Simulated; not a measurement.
# PbTiO3, r2SCAN: a self-consistent calculation at fixed positions

Program: an electronic-structure code (development build), plane waves with its own PAW datasets. The cell matches entry 2107526 of the Crystallography Open Database, at 0.999 times its volume per atom.

## Input

Lengths are in Å, energies in eV and positions fractional. Keys for the starting density, mixing and convergence are left out.

```yaml
crystal:
  lattice:
    - [3.94239141, 0.0, 0.0]
    - [0.0, 3.94239141, 0.0]
    - [0.0, 0.0, 4.03896426]
  atoms:
    - { symbol: Pb, position: [0.0, 0.0, 0.0] }
    - { symbol: Ti, position: [0.5, 0.5, 0.525] }
    - { symbol: O, position: [0.5, 0.5, 0.072] }
    - { symbol: O, position: [0.5, 0.0, 0.572] }
    - { symbol: O, position: [0.0, 0.5, 0.572] }
kpoints:
  mp_grid: { grid: [5, 5, 5], shift: [0.0, 0.0, 0.5] }
magnetization:
  spin_polarized: false
scf:
  occupations: { method: fermi_dirac }
  lower_state_search: "off"
hamiltonian:
  pseudopotentials: { kind: paw }
  xc: r2scan
basis:
  ecutwfc: 500
```

## Result

- Free energy: -16135.8278 eV per cell, -3227.1656 eV per atom (its zero depends on the PAW datasets)
- Energy extrapolated to zero smearing: -16135.8278 eV per cell
- Valence electrons: 44
- k-points at the start of the run: 18
- Spin: not polarised

Electrons near each atom are the smooth valence density's integral over a sphere (radii in Å: Pb 1.40, Ti 1.40, O 0.95). The spheres may overlap, only waves up to 11 Å⁻¹ are summed, and the values aren't ionic charges.

| Atom | Electrons |
|---|---|
| Pb 1 | 11.77 |
| Ti 2 | 11.85 |
| O 3 | 5.72 |
| O 4 | 5.73 |
| O 5 | 5.73 |

Long-wave Fourier components of the smooth valence density, as its integral over the cell times exp(-iG·r), in electrons:

| h k l | d, Å | Re | Im |
|---|---|---|---|
| 0 0 1 | 4.039 | -3.74 | 3.57 |
| 0 1 0 | 3.942 | -4.34 | 0.00 |
| 1 0 0 | 3.942 | -4.34 | 0.00 |
| 0 1 1 | 2.821 | 9.79 | 0.84 |
| 0 1 -1 | 2.821 | 9.79 | -0.84 |
| 1 0 1 | 2.821 | 9.79 | 0.84 |
| 1 0 -1 | 2.821 | 9.79 | -0.84 |
| 1 1 0 | 2.788 | 9.29 | 0.00 |
| 1 -1 0 | 2.788 | 9.29 | 0.00 |
| 1 1 1 | 2.294 | 9.61 | -3.91 |
| 1 1 -1 | 2.294 | 9.61 | 3.91 |
| 1 -1 1 | 2.294 | 9.61 | -3.91 |
| 1 -1 -1 | 2.294 | 9.61 | 3.91 |
| 0 0 2 | 2.019 | 14.7 | -8.82 |

This state isn't known to be the ground state.
